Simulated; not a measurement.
# Pt3Cr, HSE06: a self-consistent calculation at fixed positions

Program: an electronic-structure code (development build), plane waves with its own PAW datasets. The cell is a crystal's, with a point defect. It was generated, and needn't be a real material.

## Input

Lengths are in Å, energies in eV and positions fractional. Keys for the starting density, mixing and convergence are left out.

```yaml
crystal:
  lattice:
    - [3.823656, 0.038228, -0.025276]
    - [0.038228, 3.852926, -0.008878]
    - [-0.025276, -0.008878, 3.791322]
  atoms:
    - { symbol: Pt, position: [0.957276, 0.463693, 0.457796] }
    - { symbol: Pt, position: [0.412752, 0.006452, 0.601608] }
    - { symbol: Cr, position: [0.466587, 0.527515, 0.026486] }
    - { symbol: Pt, position: [0.074706, 0.00439, 0.070858] }
kpoints:
  mp_grid: { grid: [3, 3, 3], shift: [0, 0, 0] }
magnetization:
  spin_polarized: false
scf:
  occupations: { method: fermi_dirac, width: 0.0187 }
hamiltonian:
  pseudopotentials: { kind: paw }
  xc: hse06
basis:
  ecutwfc: 420
```

## Result

The hybrid ran on the mesh above. Its free energy and density were then corrected to a 5×5×5 mesh, by adding the change that a PBE run showed between the two meshes.

- Free energy: -40947.3104 eV per cell, -10236.8276 eV per atom (its zero depends on the PAW datasets)
- Valence electrons: 68
- k-points at the start of the run: 14
- Spin: not polarised

Electrons near each atom are the smooth valence density's integral over a sphere (radii in Å: Pt 1.40, Cr 1.40). The spheres may overlap, only waves up to 11 Å⁻¹ are summed, and the values aren't ionic charges.

| Atom | Electrons |
|---|---|
| Pt 1 | 17.47 |
| Pt 2 | 17.74 |
| Cr 3 | 13.83 |
| Pt 4 | 17.92 |

Long-wave Fourier components of the smooth valence density, as the integral over the cell of the density times exp(-iG·r), in electrons:

| h k l | d, Å | Re | Im |
|---|---|---|---|
| 0 1 0 | 3.852 | 2.80 | -2.00 |
| 1 0 0 | 3.823 | 2.57 | -11.5 |
| 0 0 1 | 3.791 | -0.69 | -3.02 |
| 1 1 0 | 2.741 | 0.08 | -13.9 |
| 1 0 -1 | 2.710 | -4.41 | 5.60 |
| 0 1 -1 | 2.708 | 1.99 | -1.88 |
| 0 1 1 | 2.696 | 1.51 | 9.24 |
| 1 -1 0 | 2.687 | -1.05 | -6.72 |
| 1 0 1 | 2.674 | -1.43 | -13.9 |
| 1 1 -1 | 2.235 | 25.3 | 9.76 |
| 1 1 1 | 2.208 | 24.4 | -2.77 |
| 1 -1 -1 | 2.199 | 23.3 | 9.10 |
| 1 -1 1 | 2.186 | 26.0 | -2.29 |
| 0 2 0 | 1.926 | 23.1 | -0.32 |

This state isn't known to be the ground state. Spin polarisation was switched off, and a magnetic state may lie much lower.
